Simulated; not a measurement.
# Pt8Na4, a composed functional: a self-consistent calculation at fixed positions

Program: an electronic-structure code (development build), plane waves with its own PAW datasets. The cell is a known structure type with other elements put in, at an estimated volume, with no exact symmetry. It was generated, and needn't be a real material.

## Input

Lengths are in Å, energies in eV and positions fractional. Keys for the starting density, mixing and convergence are left out.

```yaml
crystal:
  lattice:
    - [-3.81832901, 7.49346163, 3.82059421]
    - [3.78509317, -0.00772254, 3.80280445]
    - [3.7689715, 3.7178525, 0.00839912]
  atoms:
    - { symbol: Pt, position: [0.252554, 0.741688, 0.492416] }
    - { symbol: Pt, position: [0.738688, 0.257325, 0.5017] }
    - { symbol: Pt, position: [0.998104, 0.501143, 0.500903] }
    - { symbol: Pt, position: [0.495745, 0.984202, 0.494536] }
    - { symbol: Pt, position: [0.24847, 0.750058, 0.001095] }
    - { symbol: Pt, position: [0.752192, 0.248273, 0.003693] }
    - { symbol: Pt, position: [0.247984, 0.239828, 0.491724] }
    - { symbol: Pt, position: [0.750363, 0.742878, 0.498973] }
    - { symbol: Na, position: [0.06368, 0.199285, 0.124416] }
    - { symbol: Na, position: [0.561548, 0.687553, 0.129957] }
    - { symbol: Na, position: [0.429658, 0.324454, 0.872954] }
    - { symbol: Na, position: [0.935096, 0.820295, 0.87288] }
kpoints:
  mp_grid: { grid: [2, 4, 4], shift: [0.0, 0.5, 0.0] }
magnetization:
  spin_polarized: false
scf:
  occupations: { method: gaussian, width: 0.0155 }
  lower_state_search: "off"
hamiltonian:
  pseudopotentials: { kind: paw }
  xc: { exchange: { pbe: 0.24, rpw86: 0.76 }, correlation: pbesol }
basis:
  ecutwfc: 420
```

## Result

- Free energy: -106769.1995 eV per cell, -8897.4333 eV per atom (its zero depends on the PAW datasets)
- Energy extrapolated to zero smearing: -106769.1989 eV per cell
- Valence electrons: 180
- k-points at the start of the run: 16
- Spin: not polarised

Electrons near each atom are the smooth valence density's integral over a sphere (radii in Å: Pt 1.40, Na 1.40). The spheres may overlap, only waves up to 11 Å⁻¹ are summed, and the values aren't ionic charges.

| Atom | Electrons |
|---|---|
| Pt 1 | 17.10 |
| Pt 2 | 17.05 |
| Pt 3 | 17.05 |
| Pt 4 | 17.06 |
| Pt 5 | 17.08 |
| Pt 6 | 17.07 |
| Pt 7 | 17.05 |
| Pt 8 | 17.07 |
| Na 9 | 8.37 |
| Na 10 | 8.38 |
| Na 11 | 8.38 |
| Na 12 | 8.37 |

Long-wave Fourier components of the smooth valence density, as its integral over the cell times exp(-iG·r), in electrons:

| h k l | d, Å | Re | Im |
|---|---|---|---|
| 1 0 0 | 8.755 | -0.74 | -0.66 |
| 0 1 0 | 4.575 | -1.76 | 1.42 |
| 0 1 1 | 4.552 | 0.91 | -2.04 |
| 1 0 1 | 4.500 | 0.48 | 0.73 |
| 2 0 0 | 4.377 | -35.2 | 0.02 |
| 1 -1 0 | 4.364 | -33.9 | 0.35 |
| 1 1 1 | 4.351 | 33.8 | 3.75 |
| 0 0 1 | 4.338 | -34.6 | -2.16 |
| 1 1 0 | 3.803 | 0.04 | -2.35 |
| 1 -1 -1 | 3.785 | 0.28 | 0.96 |
| 2 0 1 | 3.734 | -1.43 | 1.99 |
| 1 0 -1 | 3.471 | 2.28 | -0.84 |
| 2 -1 0 | 3.464 | 2.42 | -1.11 |
| 2 1 1 | 3.461 | 2.18 | -1.32 |

This state isn't known to be the ground state.
